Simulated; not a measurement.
# NaCd4As3, r2SCAN with spin-orbit coupling: a self-consistent calculation at fixed positions

Program: an electronic-structure code (development build), plane waves with its own PAW datasets. The cell is strained, with displaced atoms. It was generated, and needn't be a real material.

## Input

Lengths are in Å, energies in eV and positions fractional. Keys for the starting density, mixing and convergence are left out.

```yaml
crystal:
  lattice:
    - [2.259438, 3.859473, 0.010551]
    - [-2.170015, 3.807845, 0.017767]
    - [-0.047995, -2.514566, 11.141524]
  atoms:
    - { symbol: Na, position: [0.508066, 0.508684, 0.502943] }
    - { symbol: Cd, position: [0.108296, 0.078934, 0.278963] }
    - { symbol: Cd, position: [0.899706, 0.904892, 0.716727] }
    - { symbol: Cd, position: [0.301435, 0.315165, 0.900049] }
    - { symbol: Cd, position: [0.723083, 0.707638, 0.10864] }
    - { symbol: As, position: [0.222289, 0.224813, 0.671875] }
    - { symbol: As, position: [0.779587, 0.790212, 0.346764] }
    - { symbol: As, position: [0.002452, 0.997476, 0.997585] }
kpoints:
  mp_grid: { grid: [5, 5, 2], shift: [0.0, 0.5, 0.0] }
magnetization:
  noncollinear: true
  spin_orbit: true
scf:
  occupations: { method: fermi_dirac, width: 0.0413 }
hamiltonian:
  pseudopotentials: { kind: paw_fr }
  xc: r2scan
basis:
  ecutwfc: 500
```

## Result

- Free energy: -49116.0967 eV per cell, -6139.5121 eV per atom (its zero depends on the PAW datasets)
- Energy extrapolated to zero smearing: -49116.0967 eV per cell
- Valence electrons: 134
- k-points at the start of the run: 26
- Spin: spinor wavefunctions, with every site's spin moment under 0.01 μB

Electrons near each atom are the smooth valence density's integral over a sphere (radii in Å: Na 1.40, Cd 1.40, As 1.40). The spheres may overlap, only waves up to 11 Å⁻¹ are summed, and the values aren't ionic charges.

| Atom | Electrons |
|---|---|
| Na 1 | 8.22 |
| Cd 2 | 18.76 |
| Cd 3 | 18.81 |
| Cd 4 | 18.76 |
| Cd 5 | 18.70 |
| As 6 | 14.23 |
| As 7 | 14.14 |
| As 8 | 14.12 |

Long-wave Fourier components of the smooth valence density, as its integral over the cell times exp(-iG·r), in electrons:

| h k l | d, Å | Re | Im |
|---|---|---|---|
| 0 0 1 | 11.151 | 13.7 | 0.33 |
| 0 0 2 | 5.575 | -14.2 | 0.16 |
| 1 0 0 | 3.849 | 25.6 | 0.12 |
| 1 1 -1 | 3.805 | 24.2 | 2.03 |
| 0 1 0 | 3.775 | 25.0 | 2.39 |
| 1 0 -1 | 3.773 | -13.2 | -1.04 |
| 1 1 0 | 3.742 | -16.8 | 4.43 |
| 0 0 3 | 3.717 | 31.9 | -1.43 |
| 0 1 -1 | 3.697 | -17.9 | 1.04 |
| 1 0 1 | 3.516 | 24.2 | -2.52 |
| 1 1 -2 | 3.474 | 23.8 | -0.59 |
| 0 1 1 | 3.466 | 23.3 | -4.03 |
| 1 0 -2 | 3.351 | -35.5 | 3.62 |
| 1 1 1 | 3.337 | -35.2 | 2.99 |

This state isn't known to be the ground state.
